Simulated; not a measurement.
# Tm2Sb6, r2SCAN: a self-consistent calculation at fixed positions

Program: an electronic-structure code (development build), plane waves with its own PAW datasets. The cell is a known structure type with other elements put in, at an estimated volume. It was generated, and needn't be a real material.

## Input

Lengths are in Å, energies in eV and positions fractional. Keys for the starting density, mixing and convergence are left out.

```yaml
crystal:
  lattice:
    - [9.29569041, 0.0, 0.0]
    - [0.0, 4.6478452, 0.0]
    - [0.0, 0.0, 4.6478452]
  atoms:
    - { symbol: Tm, position: [0.0, 0.0, 0.0] }
    - { symbol: Tm, position: [0.5, 0.0, 0.0] }
    - { symbol: Sb, position: [0.0, 0.5, 0.5] }
    - { symbol: Sb, position: [0.5, 0.5, 0.5] }
    - { symbol: Sb, position: [0.25, 0.0, 0.5] }
    - { symbol: Sb, position: [0.75, 0.0, 0.5] }
    - { symbol: Sb, position: [0.25, 0.5, 0.0] }
    - { symbol: Sb, position: [0.75, 0.5, 0.0] }
kpoints:
  mp_grid: { grid: [2, 4, 4], shift: [0.0, 0.0, 0.0] }
magnetization:
  spin_polarized: true
scf:
  occupations: { method: fermi_dirac }
hamiltonian:
  pseudopotentials: { kind: paw }
  xc: r2scan
basis:
  ecutwfc: 500
```

## Result

- Free energy: -64843.7282 eV per cell, -8105.4660 eV per atom (its zero depends on the PAW datasets)
- Energy extrapolated to zero smearing: -64843.6074 eV per cell
- Valence electrons: 136
- k-points at the start of the run: 20 (the crystal's symmetry wasn't imposed)
- Spin: collinear
- Total spin moment of the cell: about 3.0 μB

Electrons near each atom are the smooth valence density's integral over a sphere (radii in Å: Tm 1.40, Sb 1.40). The spheres may overlap, only waves up to 11 Å⁻¹ are summed, and the values aren't ionic charges. The spin moments are the program's own, from other spheres that don't overlap.

| Atom | Electrons | Spin moment, μB |
|---|---|---|
| Tm 1 | 20.82 | 1.44 |
| Tm 2 | 20.82 | 1.44 |
| Sb 3 | 13.07 | 0.00 |
| Sb 4 | 13.07 | 0.00 |
| Sb 5 | 13.07 | 0.01 |
| Sb 6 | 13.07 | 0.01 |
| Sb 7 | 13.07 | 0.01 |
| Sb 8 | 13.07 | 0.01 |

Long-wave Fourier components of the smooth valence density, as its integral over the cell times exp(-iG·r), in electrons:

| h k l | d, Å | Re | Im |
|---|---|---|---|
| 2 0 0 | 4.648 | 14.7 | 0.00 |
| 0 0 1 | 4.648 | 14.7 | 0.00 |
| 0 1 0 | 4.648 | 14.7 | 0.00 |
| 2 0 1 | 3.287 | 13.8 | 0.00 |
| 2 0 -1 | 3.287 | 13.8 | 0.00 |
| 2 1 0 | 3.287 | 13.8 | 0.00 |
| 2 -1 0 | 3.287 | 13.8 | 0.00 |
| 0 1 1 | 3.287 | 13.8 | 0.00 |
| 0 1 -1 | 3.287 | 13.8 | 0.00 |
| 2 1 1 | 2.683 | 77.5 | 0.00 |
| 2 1 -1 | 2.683 | 77.5 | 0.00 |
| 2 -1 1 | 2.683 | 77.5 | 0.00 |
| 2 -1 -1 | 2.683 | 77.5 | 0.00 |
| 4 0 0 | 2.324 | 68.0 | 0.00 |

This state isn't known to be the ground state. An open f shell has many self-consistent states, and a run often ends in a higher one.
